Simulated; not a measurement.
# Ir2Si2La, a composed functional: a self-consistent calculation at fixed positions

Program: an electronic-structure code (development build), plane waves with its own PAW datasets. The cell is a known structure type with other elements put in, at an estimated volume. It was generated, and needn't be a real material.

## Input

Lengths are in Å, energies in eV and positions fractional. Keys for the starting density, mixing and convergence are left out.

```yaml
crystal:
  lattice:
    - [0.0, 4.15430496, 0.0]
    - [4.15430496, 0.0, 0.0]
    - [2.07715248, 2.07715248, -5.40272036]
  atoms:
    - { symbol: Ir, position: [0.75, 0.25, 0.5] }
    - { symbol: Ir, position: [0.25, 0.75, 0.5] }
    - { symbol: Si, position: [0.381, 0.381, 0.238] }
    - { symbol: Si, position: [0.619, 0.619, 0.762] }
    - { symbol: La, position: [0.0, 0.0, 0.0] }
kpoints:
  mp_grid: { grid: [5, 5, 4], shift: [0.0, 0.0, 0.5] }
magnetization:
  spin_polarized: false
scf:
  occupations: { method: fermi_dirac, width: 0.0411 }
  lower_state_search: "off"
hamiltonian:
  pseudopotentials: { kind: paw }
  xc: { exchange: { b88: 0.51, rpw86: 0.49 }, correlation: lyp }
basis:
  ecutwfc: 420
```

## Result

- Free energy: -31535.0254 eV per cell, -6307.0051 eV per atom (its zero depends on the PAW datasets)
- Energy extrapolated to zero smearing: -31535.0161 eV per cell
- Valence electrons: 53
- k-points at the start of the run: 30
- Spin: not polarised

Electrons near each atom are the smooth valence density's integral over a sphere (radii in Å: Ir 1.40, Si 1.40, La 1.40). The spheres may overlap, only waves up to 11 Å⁻¹ are summed, and the values aren't ionic charges.

| Atom | Electrons |
|---|---|
| Ir 1 | 16.04 |
| Ir 2 | 16.04 |
| Si 3 | 3.69 |
| Si 4 | 3.69 |
| La 5 | 8.25 |

Long-wave Fourier components of the smooth valence density, as its integral over the cell times exp(-iG·r), in electrons:

| h k l | d, Å | Re | Im |
|---|---|---|---|
| 0 0 1 | 5.403 | -20.4 | 0.00 |
| 0 1 0 | 3.878 | 2.99 | 0.00 |
| 0 1 1 | 3.878 | 3.00 | 0.00 |
| 1 0 0 | 3.878 | 2.99 | 0.00 |
| 1 0 1 | 3.878 | 3.00 | 0.00 |
| 1 1 1 | 2.938 | -13.7 | 0.00 |
| 1 -1 0 | 2.938 | -13.7 | 0.00 |
| 0 1 2 | 2.721 | 4.33 | 0.00 |
| 0 1 -1 | 2.721 | 4.32 | 0.00 |
| 1 0 2 | 2.721 | 4.33 | 0.00 |
| 1 0 -1 | 2.721 | 4.32 | 0.00 |
| 0 0 2 | 2.701 | 19.3 | 0.00 |
| 1 1 0 | 2.581 | 19.9 | 0.00 |
| 1 1 2 | 2.581 | 19.9 | 0.00 |

This state isn't known to be the ground state.
